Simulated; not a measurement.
# O4Pd2Rb2Na4, PBE: a self-consistent calculation at fixed positions

Program: an electronic-structure code (development build), plane waves with its own PAW datasets. The cell is a known structure type with other elements put in, then strained and with its atoms displaced. It was generated, and needn't be a real material.

## Input

Lengths are in Å, energies in eV and positions fractional. Keys for the starting density, mixing and convergence are left out.

```yaml
crystal:
  lattice:
    - [9.777649, 0.297349, 0.154385]
    - [0.167439, 5.67428, 0.061792]
    - [0.063548, 0.045169, 4.074272]
  atoms:
    - { symbol: O, position: [0.65758, 0.266954, 0.493788] }
    - { symbol: O, position: [0.34066, 0.738334, 0.503032] }
    - { symbol: O, position: [0.15953, 0.242815, 0.987131] }
    - { symbol: O, position: [0.839556, 0.78378, 0.005061] }
    - { symbol: Pd, position: [0.50926, 0.481881, 0.538914] }
    - { symbol: Pd, position: [0.992778, 0.995608, 0.989197] }
    - { symbol: Rb, position: [0.51775, 0.962717, 0.996565] }
    - { symbol: Rb, position: [0.999789, 0.467457, 0.499536] }
    - { symbol: Na, position: [0.727985, 0.429225, 0.967687] }
    - { symbol: Na, position: [0.2701, 0.58415, 0.01085] }
    - { symbol: Na, position: [0.232445, 0.082432, 0.510344] }
    - { symbol: Na, position: [0.775389, 0.90888, 0.464199] }
kpoints:
  mp_grid: { grid: [2, 3, 5], shift: [0.5, 0.5, 0.5] }
magnetization:
  spin_polarized: false
scf:
  occupations: { method: fermi_dirac }
  lower_state_search: "off"
hamiltonian:
  pseudopotentials: { kind: paw }
  xc: pbe
basis:
  ecutwfc: 420
```

## Result

- Free energy: -28696.3177 eV per cell, -2391.3598 eV per atom (its zero depends on the PAW datasets)
- Energy extrapolated to zero smearing: -28696.0994 eV per cell
- Valence electrons: 114
- k-points at the start of the run: 15
- Spin: not polarised

Electrons near each atom are the smooth valence density's integral over a sphere (radii in Å: O 0.95, Pd 1.40, Rb 1.40, Na 1.40). The spheres may overlap, only waves up to 11 Å⁻¹ are summed, and the values aren't ionic charges.

| Atom | Electrons |
|---|---|
| O 1 | 5.64 |
| O 2 | 5.53 |
| O 3 | 5.52 |
| O 4 | 5.59 |
| Pd 5 | 17.49 |
| Pd 6 | 17.25 |
| Rb 7 | 7.49 |
| Rb 8 | 7.51 |
| Na 9 | 8.40 |
| Na 10 | 8.41 |
| Na 11 | 8.48 |
| Na 12 | 8.55 |

Long-wave Fourier components of the smooth valence density, as its integral over the cell times exp(-iG·r), in electrons:

| h k l | d, Å | Re | Im |
|---|---|---|---|
| 1 0 0 | 9.761 | 0.04 | 2.55 |
| 0 1 0 | 5.666 | 0.06 | -0.28 |
| 1 1 0 | 5.031 | 21.7 | 0.02 |
| 2 0 0 | 4.881 | 3.53 | -1.29 |
| 1 -1 0 | 4.779 | 23.3 | 1.12 |
| 0 0 1 | 4.072 | 0.47 | 4.45 |
| 2 1 0 | 3.811 | -22.2 | 1.41 |
| 1 0 1 | 3.800 | 23.8 | -2.06 |
| 1 0 -1 | 3.718 | 22.3 | 3.20 |
| 2 -1 0 | 3.594 | 21.9 | 5.13 |
| 0 1 1 | 3.339 | 14.4 | 0.12 |
| 0 1 -1 | 3.275 | 9.12 | 7.67 |
| 3 0 0 | 3.254 | 0.19 | 5.99 |
| 1 1 1 | 3.219 | 1.45 | 5.62 |

This state isn't known to be the ground state.
